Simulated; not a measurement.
# Y3Ru6Br6, a composed functional: a self-consistent calculation at fixed positions

Program: an electronic-structure code (development build), plane waves with its own PAW datasets. The cell is a slab in vacuum. It was generated, and needn't be a real material.

## Input

Lengths are in Å, energies in eV and positions fractional. Keys for the starting density, mixing and convergence are left out.

```yaml
crystal:
  lattice:
    - [9.212986, 0.0, 0.0]
    - [-1.011716, -4.624473, 0.0]
    - [0.0, 0.0, 23.95675027]
  atoms:
    - { symbol: "Y", position: [0.207255, 0.111956, 0.38104176] }
    - { symbol: "Y", position: [0.617997, 0.302811, 0.49944508] }
    - { symbol: "Y", position: [0.041095, 0.503432, 0.61823521] }
    - { symbol: Ru, position: [0.807346, 0.892694, 0.41090032] }
    - { symbol: Ru, position: [0.222079, 0.089258, 0.52858147] }
    - { symbol: Ru, position: [0.647508, 0.291884, 0.64519395] }
    - { symbol: Ru, position: [0.602078, 0.283801, 0.35480605] }
    - { symbol: Ru, position: [0.014758, 0.502066, 0.47080357] }
    - { symbol: Ru, position: [0.437278, 0.710989, 0.5848833] }
    - { symbol: Br, position: [0.514662, 0.766908, 0.39687118] }
    - { symbol: Br, position: [0.928955, 0.94798, 0.510408] }
    - { symbol: Br, position: [0.339888, 0.147382, 0.62868867] }
    - { symbol: Br, position: [0.90739, 0.451099, 0.37042277] }
    - { symbol: Br, position: [0.317157, 0.640294, 0.48483614] }
    - { symbol: Br, position: [0.733918, 0.840465, 0.60281234] }
kpoints:
  mp_grid: { grid: [2, 4, 1], shift: [0.5, 0.5, 0.0] }
magnetization:
  spin_polarized: false
scf:
  occupations: { method: cold, width: 0.0287 }
  lower_state_search: "off"
hamiltonian:
  pseudopotentials: { kind: paw }
  xc: { exchange: { slater: 0.55, b88: 0.45 }, correlation: pbesol }
efield:
  axis: 3
  dipole_correction: true
basis:
  ecutwfc: 420
```

## Result

- Free energy: -62478.9638 eV per cell, -4165.2643 eV per atom (its zero depends on the PAW datasets)
- Energy extrapolated to zero smearing: -62478.9627 eV per cell
- Valence electrons: 171
- k-points at the start of the run: 4
- Spin: not polarised

Electrons near each atom are the smooth valence density's integral over a sphere (radii in Å: Y 1.40, Ru 1.40, Br 1.40). The spheres may overlap, only waves up to 11 Å⁻¹ are summed, and the values aren't ionic charges.

| Atom | Electrons |
|---|---|
| Y 1 | 8.61 |
| Y 2 | 8.60 |
| Y 3 | 8.61 |
| Ru 4 | 14.81 |
| Ru 5 | 14.82 |
| Ru 6 | 14.72 |
| Ru 7 | 14.73 |
| Ru 8 | 14.84 |
| Ru 9 | 14.80 |
| Br 10 | 6.07 |
| Br 11 | 6.13 |
| Br 12 | 6.06 |
| Br 13 | 6.07 |
| Br 14 | 6.11 |
| Br 15 | 6.05 |

Long-wave Fourier components of the smooth valence density, as its integral over the cell times exp(-iG·r), in electrons:

| h k l | d, Å | Re | Im |
|---|---|---|---|
| 0 0 1 | 23.957 | -139 | -0.73 |
| 0 0 2 | 11.978 | 63.4 | 0.95 |
| 1 0 0 | 9.000 | -9.32 | 9.93 |
| 1 0 1 | 8.425 | 10.5 | -10.2 |
| 1 0 -1 | 8.425 | -5.34 | 4.40 |
| 0 0 3 | 7.986 | 7.86 | -0.51 |
| 1 0 2 | 7.195 | -2.09 | 0.92 |
| 1 0 -2 | 7.195 | 26.2 | -25.5 |
| 0 0 4 | 5.989 | -38.0 | -0.28 |
| 1 0 3 | 5.973 | -5.32 | 6.90 |
| 1 0 -3 | 5.973 | -40.0 | 39.9 |
| 1 0 4 | 4.986 | 4.69 | -5.83 |
| 1 0 -4 | 4.986 | 38.3 | -38.6 |
| 0 0 5 | 4.791 | 23.9 | 0.92 |

This state isn't known to be the ground state.
